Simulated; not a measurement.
# Pd4Se8, r2SCAN: a self-consistent calculation at fixed positions

Program: an electronic-structure code (development build), plane waves with its own PAW datasets. The cell matches entry 4310736 of the Crystallography Open Database, at 0.977 times its volume per atom.

## Input

Lengths are in Å, energies in eV and positions fractional. Keys for the starting density, mixing and convergence are left out.

```yaml
crystal:
  lattice:
    - [5.70116, 0.0, 0.0]
    - [0.0, 5.822413, 0.0]
    - [0.0, 0.0, 7.634952]
  atoms:
    - { symbol: Pd, position: [0.0, 0.0, 0.0] }
    - { symbol: Pd, position: [0.5, 0.0, 0.5] }
    - { symbol: Pd, position: [0.5, 0.5, 0.0] }
    - { symbol: Pd, position: [0.0, 0.5, 0.5] }
    - { symbol: Se, position: [0.11125, 0.11799, 0.40573] }
    - { symbol: Se, position: [0.38875, 0.88201, 0.90573] }
    - { symbol: Se, position: [0.61125, 0.38201, 0.59427] }
    - { symbol: Se, position: [0.88875, 0.61799, 0.09427] }
    - { symbol: Se, position: [0.88875, 0.88201, 0.59427] }
    - { symbol: Se, position: [0.61125, 0.11799, 0.09427] }
    - { symbol: Se, position: [0.38875, 0.61799, 0.40573] }
    - { symbol: Se, position: [0.11125, 0.38201, 0.90573] }
kpoints:
  mp_grid: { grid: [3, 3, 3], shift: [0.0, 0.5, 0.5] }
magnetization:
  spin_polarized: false
scf:
  occupations: { method: cold, width: 0.0606 }
  lower_state_search: "off"
hamiltonian:
  pseudopotentials: { kind: paw }
  xc: r2scan
basis:
  ecutwfc: 500
```

## Result

- Free energy: -71771.6934 eV per cell, -5980.9744 eV per atom (its zero depends on the PAW datasets)
- Energy extrapolated to zero smearing: -71771.6934 eV per cell
- Valence electrons: 200
- k-points at the start of the run: 8
- Spin: not polarised

Electrons near each atom are the smooth valence density's integral over a sphere (radii in Å: Pd 1.40, Se 1.40). The spheres may overlap, only waves up to 11 Å⁻¹ are summed, and the values aren't ionic charges.

| Atom | Electrons |
|---|---|
| Pd 1 | 17.52 |
| Pd 2 | 17.52 |
| Pd 3 | 17.52 |
| Pd 4 | 17.52 |
| Se 5 | 15.16 |
| Se 6 | 15.16 |
| Se 7 | 15.16 |
| Se 8 | 15.16 |
| Se 9 | 15.16 |
| Se 10 | 15.16 |
| Se 11 | 15.16 |
| Se 12 | 15.16 |

Long-wave Fourier components of the smooth valence density, as its integral over the cell times exp(-iG·r), in electrons:

| h k l | d, Å | Re | Im |
|---|---|---|---|
| 0 0 2 | 3.817 | 91.4 | 0.00 |
| 1 1 1 | 3.594 | 7.83 | 0.00 |
| 1 1 -1 | 3.594 | 7.83 | 0.00 |
| 1 -1 1 | 3.594 | 7.83 | 0.00 |
| 1 -1 -1 | 3.594 | 7.83 | 0.00 |
| 1 0 2 | 3.172 | 53.1 | 0.00 |
| 1 0 -2 | 3.172 | -53.1 | 0.00 |
| 0 2 0 | 2.911 | 53.3 | 0.00 |
| 2 0 0 | 2.851 | 59.4 | 0.00 |
| 1 1 2 | 2.785 | 39.5 | 0.00 |
| 1 1 -2 | 2.785 | -39.5 | 0.00 |
| 1 -1 2 | 2.785 | -39.5 | 0.00 |
| 1 -1 -2 | 2.785 | 39.5 | 0.00 |
| 0 2 1 | 2.720 | -45.2 | 0.00 |

This state isn't known to be the ground state.
